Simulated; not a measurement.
# Rh4C3, a composed functional: a self-consistent calculation at fixed positions

Program: an electronic-structure code (development build), plane waves with its own PAW datasets. The cell is a known structure type with other elements put in, at an estimated volume. It was generated, and needn't be a real material.

## Input

Lengths are in Å, energies in eV and positions fractional. Keys for the starting density, mixing and convergence are left out.

```yaml
crystal:
  lattice:
    - [3.223953, 0.0, 0.0]
    - [-1.611976, 2.792026, 0.0]
    - [-1.611976, 0.930675, 8.06392]
  atoms:
    - { symbol: Rh, position: [0.128, 0.872, 0.384] }
    - { symbol: Rh, position: [0.872, 0.128, 0.616] }
    - { symbol: C, position: [0.217, 0.783, 0.651] }
    - { symbol: C, position: [0.783, 0.217, 0.349] }
    - { symbol: Rh, position: [0.293, 0.707, 0.879] }
    - { symbol: Rh, position: [0.707, 0.293, 0.121] }
    - { symbol: C, position: [0.0, 0.0, 0.0] }
kpoints:
  mp_grid: { grid: [4, 4, 1], shift: [0, 0, 0] }
magnetization:
  spin_polarized: false
scf:
  occupations: { method: gaussian, width: 0.0262 }
hamiltonian:
  pseudopotentials: { kind: paw }
  xc:
    exchange: pbe
    correlation: pbe
    exx: { coeff: 0.207, omega: 0.116 }
basis:
  ecutwfc: 420
```

## Result

The hybrid ran on the mesh above. Its free energy and density were then corrected to a 6×6×3 mesh, by adding the change that a PBE run showed between the two meshes.

- Free energy: -26365.7456 eV per cell, -3766.5351 eV per atom (its zero depends on the PAW datasets)
- Valence electrons: 80
- k-points at the start of the run: 7
- Spin: not polarised

Electrons near each atom are the smooth valence density's integral over a sphere (radii in Å: Rh 1.40, C 1.06). The spheres may overlap, only waves up to 11 Å⁻¹ are summed, and the values aren't ionic charges.

| Atom | Electrons |
|---|---|
| Rh 1 | 17.41 |
| Rh 2 | 17.41 |
| C 3 | 4.54 |
| C 4 | 4.54 |
| Rh 5 | 17.03 |
| Rh 6 | 17.03 |
| C 7 | 3.90 |

Long-wave Fourier components of the smooth valence density, as its integral over the cell times exp(-iG·r), in electrons:

| h k l | d, Å | Re | Im |
|---|---|---|---|
| 0 0 1 | 8.064 | -1.28 | 0.00 |
| 0 0 2 | 4.032 | 5.18 | 0.00 |
| 0 1 0 | 2.774 | 11.5 | 0.00 |
| 1 0 0 | 2.774 | 11.5 | 0.00 |
| 1 -1 -1 | 2.774 | 11.5 | 0.00 |
| 0 1 1 | 2.720 | -19.3 | 0.00 |
| 1 -1 0 | 2.720 | -19.3 | 0.00 |
| 1 0 -1 | 2.720 | -19.3 | 0.00 |
| 0 0 3 | 2.688 | 4.39 | 0.00 |
| 0 1 -1 | 2.535 | -5.26 | 0.00 |
| 1 -1 -2 | 2.535 | -5.27 | 0.00 |
| 1 0 1 | 2.535 | -5.26 | 0.00 |
| 0 1 2 | 2.418 | -23.2 | 0.00 |
| 1 -1 1 | 2.418 | -23.2 | 0.00 |

This state isn't known to be the ground state.
